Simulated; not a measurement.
# Cd6TiRb2, PBE: a self-consistent calculation at fixed positions

Program: an electronic-structure code (development build), plane waves with its own PAW datasets. The cell is a known structure type with other elements put in, at an estimated volume. It was generated, and needn't be a real material.

## Input

Lengths are in Å, energies in eV and positions fractional. Keys for the starting density, mixing and convergence are left out.

```yaml
crystal:
  lattice:
    - [0.0, 4.884342, 4.884342]
    - [4.884342, 0.0, 4.884342]
    - [4.884342, 4.884342, 0.0]
  atoms:
    - { symbol: Cd, position: [0.762, 0.238, 0.238] }
    - { symbol: Cd, position: [0.238, 0.762, 0.238] }
    - { symbol: Cd, position: [0.238, 0.762, 0.762] }
    - { symbol: Cd, position: [0.762, 0.238, 0.762] }
    - { symbol: Cd, position: [0.238, 0.238, 0.762] }
    - { symbol: Cd, position: [0.762, 0.762, 0.238] }
    - { symbol: Ti, position: [0.0, 0.0, 0.0] }
    - { symbol: Rb, position: [0.25, 0.25, 0.25] }
    - { symbol: Rb, position: [0.75, 0.75, 0.75] }
kpoints:
  mp_grid: { grid: [3, 3, 3], shift: [0.0, 0.0, 0.0] }
magnetization:
  spin_polarized: true
  magnetic_field: 4.3
scf:
  occupations: { method: fermi_dirac }
hamiltonian:
  pseudopotentials: { kind: paw }
  xc: pbe
basis:
  ecutwfc: 420
```

## Result

- Free energy: -58554.4714 eV per cell, -6506.0524 eV per atom (its zero depends on the PAW datasets)
- Energy extrapolated to zero smearing: -58554.3832 eV per cell
- Valence electrons: 150
- k-points at the start of the run: 4
- Spin: collinear
- Total spin moment of the cell: about 1.8 μB

Electrons near each atom are the smooth valence density's integral over a sphere (radii in Å: Cd 1.40, Ti 1.40, Rb 1.40). The spheres may overlap, only waves up to 11 Å⁻¹ are summed, and the values aren't ionic charges. The spin moments are the program's own, from other spheres that don't overlap.

| Atom | Electrons | Spin moment, μB |
|---|---|---|
| Cd 1 | 18.88 | 0.03 |
| Cd 2 | 18.88 | 0.03 |
| Cd 3 | 18.88 | 0.03 |
| Cd 4 | 18.88 | 0.03 |
| Cd 5 | 18.88 | 0.03 |
| Cd 6 | 18.88 | 0.03 |
| Ti 7 | 12.01 | 0.75 |
| Rb 8 | 7.54 | 0.01 |
| Rb 9 | 7.54 | 0.01 |

Long-wave Fourier components of the smooth valence density, as its integral over the cell times exp(-iG·r), in electrons:

| h k l | d, Å | Re | Im |
|---|---|---|---|
| 0 0 1 | 5.640 | 18.3 | 0.00 |
| 0 1 0 | 5.640 | 18.3 | 0.00 |
| 1 0 0 | 5.640 | 18.3 | 0.00 |
| 1 1 1 | 5.640 | 18.3 | 0.00 |
| 0 1 1 | 4.884 | 31.2 | 0.00 |
| 1 0 1 | 4.884 | 31.2 | 0.00 |
| 1 1 0 | 4.884 | 31.2 | 0.00 |
| 0 1 -1 | 3.454 | -10.7 | 0.00 |
| 1 0 -1 | 3.454 | -10.7 | 0.00 |
| 1 1 2 | 3.454 | -10.7 | 0.00 |
| 1 2 1 | 3.454 | -10.7 | 0.00 |
| 1 -1 0 | 3.454 | -10.7 | 0.00 |
| 2 1 1 | 3.454 | -10.7 | 0.00 |
| 0 1 2 | 2.945 | 5.17 | 0.00 |

This state isn't known to be the ground state.
